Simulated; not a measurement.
# F6VZr, LDA with spin-orbit coupling: a self-consistent calculation at fixed positions

Program: an electronic-structure code (development build), plane waves with its own PAW datasets. The cell is a known structure type with other elements put in, then strained and with its atoms displaced. It was generated, and needn't be a real material.

## Input

Lengths are in Å, energies in eV and positions fractional. Keys for the starting density, mixing and convergence are left out.

```yaml
crystal:
  lattice:
    - [0.043912, 4.015427, 3.951714]
    - [3.894156, 0.003098, 3.992529]
    - [3.916681, 4.078766, -0.019427]
  atoms:
    - { symbol: F, position: [0.241987, 0.2593, 0.749425] }
    - { symbol: F, position: [0.759799, 0.748832, 0.248078] }
    - { symbol: F, position: [0.755705, 0.249739, 0.23677] }
    - { symbol: F, position: [0.252328, 0.75171, 0.75319] }
    - { symbol: F, position: [0.240671, 0.751274, 0.252399] }
    - { symbol: F, position: [0.758834, 0.239343, 0.752439] }
    - { symbol: V, position: [0.502667, 0.505442, 0.50239], spin: 2, spin_axis: [0.00779, 0.71272, 0.70141] }
    - { symbol: Zr, position: [0.004983, 0.001851, 0.001452] }
kpoints:
  mp_grid: { grid: [4, 4, 4], shift: [0.5, 0.0, 0.0] }
magnetization:
  noncollinear: true
  spin_orbit: true
scf:
  occupations: { method: fermi_dirac }
hamiltonian:
  pseudopotentials: { kind: paw_fr }
  xc: lda
basis:
  ecutwfc: 420
```

## Result

- Free energy: -11710.0651 eV per cell, -1463.7581 eV per atom (its zero depends on the PAW datasets)
- Energy extrapolated to zero smearing: -11710.0630 eV per cell
- Valence electrons: 67
- k-points at the start of the run: 64
- Spin: spinor wavefunctions
- Total spin moment of the cell: about (0.0, 2.1, 2.1) μB

Electrons near each atom are the smooth valence density's integral over a sphere (radii in Å: F 0.96, V 1.40, Zr 1.40). The spheres may overlap, only waves up to 11 Å⁻¹ are summed, and the values aren't ionic charges. The spin moments are the program's own, under a smooth weight round each atom that overlaps its neighbours', so an atom can show some of a neighbour's spin and they needn't add up to the total.

| Atom | Electrons | Spin moment (x, y, z), μB |
|---|---|---|
| F 1 | 6.75 | 0.00, 0.10, 0.09 |
| F 2 | 6.75 | 0.00, 0.10, 0.10 |
| F 3 | 6.79 | 0.00, 0.09, 0.09 |
| F 4 | 6.79 | 0.00, 0.13, 0.12 |
| F 5 | 6.74 | 0.00, 0.08, 0.08 |
| F 6 | 6.74 | 0.00, 0.09, 0.09 |
| V 7 | 12.61 | 0.02, 1.65, 1.62 |
| Zr 8 | 11.01 | 0.00, 0.07, 0.07 |

Long-wave Fourier components of the smooth valence density, as its integral over the cell times exp(-iG·r), in electrons:

| h k l | d, Å | Re | Im |
|---|---|---|---|
| 0 0 1 | 4.622 | -1.36 | 0.11 |
| 1 1 1 | 4.594 | -0.97 | 0.27 |
| 0 1 0 | 4.587 | -1.94 | 0.28 |
| 1 0 0 | 4.526 | -0.52 | -0.08 |
| 1 0 1 | 4.045 | 29.7 | -0.34 |
| 1 1 0 | 3.982 | 29.5 | -0.41 |
| 0 1 1 | 3.883 | 29.2 | -1.00 |
| 0 1 -1 | 2.859 | 2.95 | -0.67 |
| 1 1 2 | 2.825 | 2.91 | -1.52 |
| 2 1 1 | 2.816 | 2.90 | -1.26 |
| 1 2 1 | 2.788 | 2.77 | -0.13 |
| 1 -1 0 | 2.778 | 2.81 | 0.75 |
| 1 0 -1 | 2.772 | 2.83 | 0.78 |
| 1 0 2 | 2.447 | -2.74 | 0.16 |

This state isn't known to be the ground state.
